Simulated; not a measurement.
# Ge4Pt4Se4, PBE: a self-consistent calculation at fixed positions

Program: an electronic-structure code (development build), plane waves with its own PAW datasets. The cell is strained, with displaced atoms. It was generated, and needn't be a real material.

## Input

Lengths are in Å, energies in eV and positions fractional. Keys for the starting density, mixing and convergence are left out.

```yaml
crystal:
  lattice:
    - [5.902195, -0.060484, -0.035919]
    - [-0.061057, 5.953472, 0.023042]
    - [-0.035782, 0.022739, 5.879242]
  atoms:
    - { symbol: Ge, position: [0.387725, 0.144562, 0.63137] }
    - { symbol: Ge, position: [0.611903, 0.864311, 0.121576] }
    - { symbol: Ge, position: [0.10905, 0.142196, 0.112578] }
    - { symbol: Ge, position: [0.871857, 0.849959, 0.618028] }
    - { symbol: Pt, position: [0.001968, 0.735737, 0.993148] }
    - { symbol: Pt, position: [0.994332, 0.24635, 0.505913] }
    - { symbol: Pt, position: [0.498335, 0.743385, 0.510471] }
    - { symbol: Pt, position: [0.50575, 0.253839, 0.997421] }
    - { symbol: Se, position: [0.613947, 0.367634, 0.381006] }
    - { symbol: Se, position: [0.377049, 0.626667, 0.879187] }
    - { symbol: Se, position: [0.872986, 0.375501, 0.875898] }
    - { symbol: Se, position: [0.118818, 0.622214, 0.37939] }
kpoints:
  mp_grid: { grid: [3, 3, 3], shift: [0.5, 0.0, 0.5] }
magnetization:
  spin_polarized: false
scf:
  occupations: { method: fermi_dirac }
  lower_state_search: "off"
hamiltonian:
  pseudopotentials: { kind: paw }
  xc: pbe
basis:
  ecutwfc: 420
```

## Result

- Free energy: -89152.9483 eV per cell, -7429.4124 eV per atom (its zero depends on the PAW datasets)
- Energy extrapolated to zero smearing: -89152.9453 eV per cell
- Valence electrons: 192
- k-points at the start of the run: 14
- Spin: not polarised

Electrons near each atom are the smooth valence density's integral over a sphere (radii in Å: Ge 1.40, Pt 1.40, Se 1.40). The spheres may overlap, only waves up to 11 Å⁻¹ are summed, and the values aren't ionic charges.

| Atom | Electrons |
|---|---|
| Ge 1 | 13.22 |
| Ge 2 | 13.10 |
| Ge 3 | 13.08 |
| Ge 4 | 13.25 |
| Pt 5 | 17.37 |
| Pt 6 | 17.32 |
| Pt 7 | 17.41 |
| Pt 8 | 17.43 |
| Se 9 | 15.38 |
| Se 10 | 15.45 |
| Se 11 | 15.52 |
| Se 12 | 15.35 |

Long-wave Fourier components of the smooth valence density, as the integral over the cell of the density times exp(-iG·r), in electrons:

| h k l | d, Å | Re | Im |
|---|---|---|---|
| 0 1 0 | 5.952 | -10.9 | -0.61 |
| 1 0 0 | 5.901 | -1.22 | 1.76 |
| 0 0 1 | 5.879 | 0.50 | 3.72 |
| 1 -1 0 | 4.234 | -4.10 | 0.37 |
| 0 1 1 | 4.199 | -0.61 | -1.14 |
| 1 0 -1 | 4.190 | 0.71 | -0.32 |
| 0 1 -1 | 4.167 | 0.39 | 0.00 |
| 1 1 0 | 4.149 | 1.93 | 1.55 |
| 1 0 1 | 4.140 | 0.13 | -1.70 |
| 1 -1 -1 | 3.459 | -2.40 | -14.6 |
| 1 -1 1 | 3.413 | -1.35 | -13.5 |
| 1 1 -1 | 3.395 | -1.92 | 13.0 |
| 1 1 1 | 3.384 | 1.43 | 11.3 |
| 0 2 0 | 2.976 | -52.3 | -2.89 |

This state isn't known to be the ground state.
